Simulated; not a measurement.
# Mo4Si4, a composed functional: a self-consistent calculation at fixed positions

Program: an electronic-structure code (development build), plane waves with its own PAW datasets. The cell is a known structure type with other elements put in, at an estimated volume. It was generated, and needn't be a real material.

## Input

Lengths are in Å, energies in eV and positions fractional. Keys for the starting density, mixing and convergence are left out.

```yaml
crystal:
  lattice:
    - [0.0, 3.459578, 0.0]
    - [3.459578, 0.0, 0.0]
    - [1.729789, 1.729789, -9.453953]
  atoms:
    - { symbol: Mo, position: [0.197, 0.197, 0.606] }
    - { symbol: Mo, position: [0.947, 0.447, 0.106] }
    - { symbol: Mo, position: [0.553, 0.053, 0.894] }
    - { symbol: Mo, position: [0.803, 0.803, 0.394] }
    - { symbol: Si, position: [0.352, 0.352, 0.296] }
    - { symbol: Si, position: [0.102, 0.602, 0.796] }
    - { symbol: Si, position: [0.398, 0.898, 0.204] }
    - { symbol: Si, position: [0.648, 0.648, 0.704] }
kpoints:
  mp_grid: { grid: [5, 5, 2], shift: [0.0, 0.0, 0.5] }
magnetization:
  spin_polarized: false
scf:
  occupations: { method: cold, width: 0.0861 }
  lower_state_search: "off"
hamiltonian:
  pseudopotentials: { kind: paw }
  xc: { exchange: r2scan, correlation: pbesol }
basis:
  ecutwfc: 500
```

## Result

- Free energy: -22458.3681 eV per cell, -2807.2960 eV per atom (its zero depends on the PAW datasets)
- Energy extrapolated to zero smearing: -22458.3704 eV per cell
- Valence electrons: 72
- k-points at the start of the run: 15
- Spin: not polarised

Electrons near each atom are the smooth valence density's integral over a sphere (radii in Å: Mo 1.40, Si 1.40). The spheres may overlap, only waves up to 11 Å⁻¹ are summed, and the values aren't ionic charges.

| Atom | Electrons |
|---|---|
| Mo 1 | 12.76 |
| Mo 2 | 12.76 |
| Mo 3 | 12.76 |
| Mo 4 | 12.76 |
| Si 5 | 4.82 |
| Si 6 | 4.82 |
| Si 7 | 4.82 |
| Si 8 | 4.82 |

Long-wave Fourier components of the smooth valence density, as its integral over the cell times exp(-iG·r), in electrons:

| h k l | d, Å | Re | Im |
|---|---|---|---|
| 0 0 2 | 4.727 | 1.95 | 0.00 |
| 0 1 0 | 3.403 | 3.87 | -3.87 |
| 0 1 1 | 3.403 | 3.86 | 3.86 |
| 1 0 0 | 3.403 | 3.87 | 3.87 |
| 1 0 1 | 3.403 | 3.86 | -3.86 |
| 0 1 2 | 3.033 | -11.0 | 11.0 |
| 0 1 -1 | 3.033 | -11.0 | -11.0 |
| 1 0 2 | 3.033 | -11.0 | -11.0 |
| 1 0 -1 | 3.033 | -11.0 | 11.0 |
| 0 1 3 | 2.553 | 12.9 | 12.9 |
| 0 1 -2 | 2.553 | 12.9 | -12.9 |
| 1 0 3 | 2.553 | 12.9 | -12.9 |
| 1 0 -2 | 2.553 | 12.9 | 12.9 |
| 1 1 0 | 2.368 | -18.4 | 0.00 |

This state isn't known to be the ground state.
